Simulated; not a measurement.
# HoClO4Bi2, PBE: a self-consistent calculation at fixed positions

Program: an electronic-structure code (development build), plane waves with its own PAW datasets. The cell is a slab in vacuum. It was generated, and needn't be a real material.

## Input

Lengths are in Å, energies in eV and positions fractional. Keys for the starting density, mixing and convergence are left out.

```yaml
crystal:
  lattice:
    - [3.985312, 0.0, 0.0]
    - [-0.081105, 3.832598, 0.0]
    - [0.0, 0.0, 24.90040778]
  atoms:
    - { symbol: Ho, position: [0.045917, 0.018816, 0.34135987] }
    - { symbol: Cl, position: [0.003937, 0.995154, 0.53324683] }
    - { symbol: O, position: [0.517749, 0.04275, 0.64705591] }
    - { symbol: O, position: [0.949152, 0.477733, 0.65864013] }
    - { symbol: O, position: [0.504142, 0.985411, 0.41326263] }
    - { symbol: O, position: [0.977354, 0.453221, 0.40798866] }
    - { symbol: Bi, position: [0.476502, 0.505606, 0.60445418] }
    - { symbol: Bi, position: [0.459394, 0.540304, 0.4505251] }
kpoints:
  mp_grid: { grid: [5, 5, 1], shift: [0.0, 0.0, 0.0] }
magnetization:
  spin_polarized: false
scf:
  occupations: { method: fermi_dirac, width: 0.0374 }
  lower_state_search: "off"
hamiltonian:
  pseudopotentials: { kind: paw }
  xc: pbe
efield:
  axis: 3
  dipole_correction: true
basis:
  ecutwfc: 420
```

## Result

- Free energy: -39455.2471 eV per cell, -4931.9059 eV per atom (its zero depends on the PAW datasets)
- Energy extrapolated to zero smearing: -39455.1262 eV per cell
- Valence electrons: 82
- k-points at the start of the run: 13
- Spin: not polarised

Electrons near each atom are the smooth valence density's integral over a sphere (radii in Å: Ho 1.40, Cl 1.28, O 0.95, Bi 1.40). The spheres may overlap, only waves up to 11 Å⁻¹ are summed, and the values aren't ionic charges.

| Atom | Electrons |
|---|---|
| Ho 1 | 18.84 |
| Cl 2 | 6.19 |
| O 3 | 5.45 |
| O 4 | 5.30 |
| O 5 | 5.72 |
| O 6 | 5.62 |
| Bi 7 | 12.69 |
| Bi 8 | 12.90 |

Long-wave Fourier components of the smooth valence density, as the integral over the cell of the density times exp(-iG·r), in electrons:

| h k l | d, Å | Re | Im |
|---|---|---|---|
| 0 0 1 | 24.900 | -60.9 | -8.03 |
| 0 0 2 | 12.450 | 14.2 | 9.89 |
| 0 0 3 | 8.300 | 23.6 | -6.37 |
| 0 0 4 | 6.225 | -30.5 | 3.55 |
| 0 0 5 | 4.980 | 13.1 | -5.50 |
| 0 0 6 | 4.150 | 5.29 | 9.98 |
| 1 0 0 | 3.984 | 0.34 | -5.57 |
| 1 0 1 | 3.934 | -0.47 | -10.7 |
| 1 0 -1 | 3.934 | 9.37 | 19.0 |
| 0 1 0 | 3.833 | 1.25 | -1.99 |
| 1 0 2 | 3.795 | -7.59 | 15.0 |
| 1 0 -2 | 3.795 | -18.0 | -17.2 |
| 0 1 1 | 3.788 | 3.08 | -14.8 |
| 0 1 -1 | 3.788 | 3.00 | 15.5 |

This state isn't known to be the ground state. Spin polarisation was switched off, and a magnetic state may lie much lower.
